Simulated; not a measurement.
# N5P2, a composed functional: a self-consistent calculation at fixed positions

Program: an electronic-structure code (development build), plane waves with its own PAW datasets. The cell is a crystal's, with a point defect. It was generated, and needn't be a real material.

## Input

Lengths are in Å, energies in eV and positions fractional. Keys for the starting density, mixing and convergence are left out.

```yaml
crystal:
  lattice:
    - [-0.012582, 2.676584, 0.00014]
    - [0.039211, 0.000237, 4.454758]
    - [6.503263, 1.307184, -2.169958]
  atoms:
    - { symbol: "N", position: [0.112432, 0.964704, 0.797] }
    - { symbol: "N", position: [0.867919, 0.201532, 0.226474] }
    - { symbol: "N", position: [0.442109, 0.542513, 0.00813] }
    - { symbol: P, position: [0.322498, 0.136933, 0.34502] }
    - { symbol: P, position: [0.023372, 0.311372, 0.004012] }
    - { symbol: "N", position: [0.715763, 0.976992, 0.472166] }
    - { symbol: "N", position: [0.189234, 0.513729, 0.579067] }
kpoints:
  mp_grid: { grid: [7, 4, 3], shift: [0.0, 0.0, 0.0] }
magnetization:
  spin_polarized: false
scf:
  occupations: { method: gaussian, width: 0.0298 }
  lower_state_search: "off"
hamiltonian:
  pseudopotentials: { kind: paw }
  xc: { exchange: r2scan, correlation: pbe }
basis:
  ecutwfc: 500
```

## Result

- Free energy: -3430.8913 eV per cell, -490.1273 eV per atom (its zero depends on the PAW datasets)
- Energy extrapolated to zero smearing: -3430.8902 eV per cell
- Valence electrons: 35
- k-points at the start of the run: 43
- Spin: not polarised

Electrons near each atom are the smooth valence density's integral over a sphere (radii in Å: N 1.02, P 1.39). The spheres may overlap, only waves up to 11 Å⁻¹ are summed, and the values aren't ionic charges.

| Atom | Electrons |
|---|---|
| N 1 | 4.49 |
| N 2 | 5.54 |
| N 3 | 5.20 |
| P 4 | 7.03 |
| P 5 | 7.00 |
| N 6 | 4.72 |
| N 7 | 4.29 |

Long-wave Fourier components of the smooth valence density, as its integral over the cell times exp(-iG·r), in electrons:

| h k l | d, Å | Re | Im |
|---|---|---|---|
| 0 0 1 | 6.528 | -0.24 | -2.20 |
| 0 1 0 | 4.239 | 1.89 | -5.52 |
| 0 1 -1 | 4.193 | 1.29 | -0.13 |
| 0 0 2 | 3.264 | 3.65 | 0.57 |
| 0 1 1 | 3.141 | -9.26 | -1.67 |
| 0 1 -2 | 3.086 | -6.58 | -3.75 |
| 1 0 0 | 2.627 | 2.42 | -1.61 |
| 1 0 1 | 2.617 | 4.05 | -0.36 |
| 1 1 0 | 2.294 | 4.60 | 1.88 |
| 1 -1 1 | 2.294 | 6.34 | 0.02 |
| 1 0 -1 | 2.289 | -5.36 | -2.19 |
| 1 0 2 | 2.270 | -5.58 | -0.93 |
| 0 1 2 | 2.270 | -4.82 | 7.12 |
| 0 1 -3 | 2.236 | -8.66 | 3.76 |

This state isn't known to be the ground state.
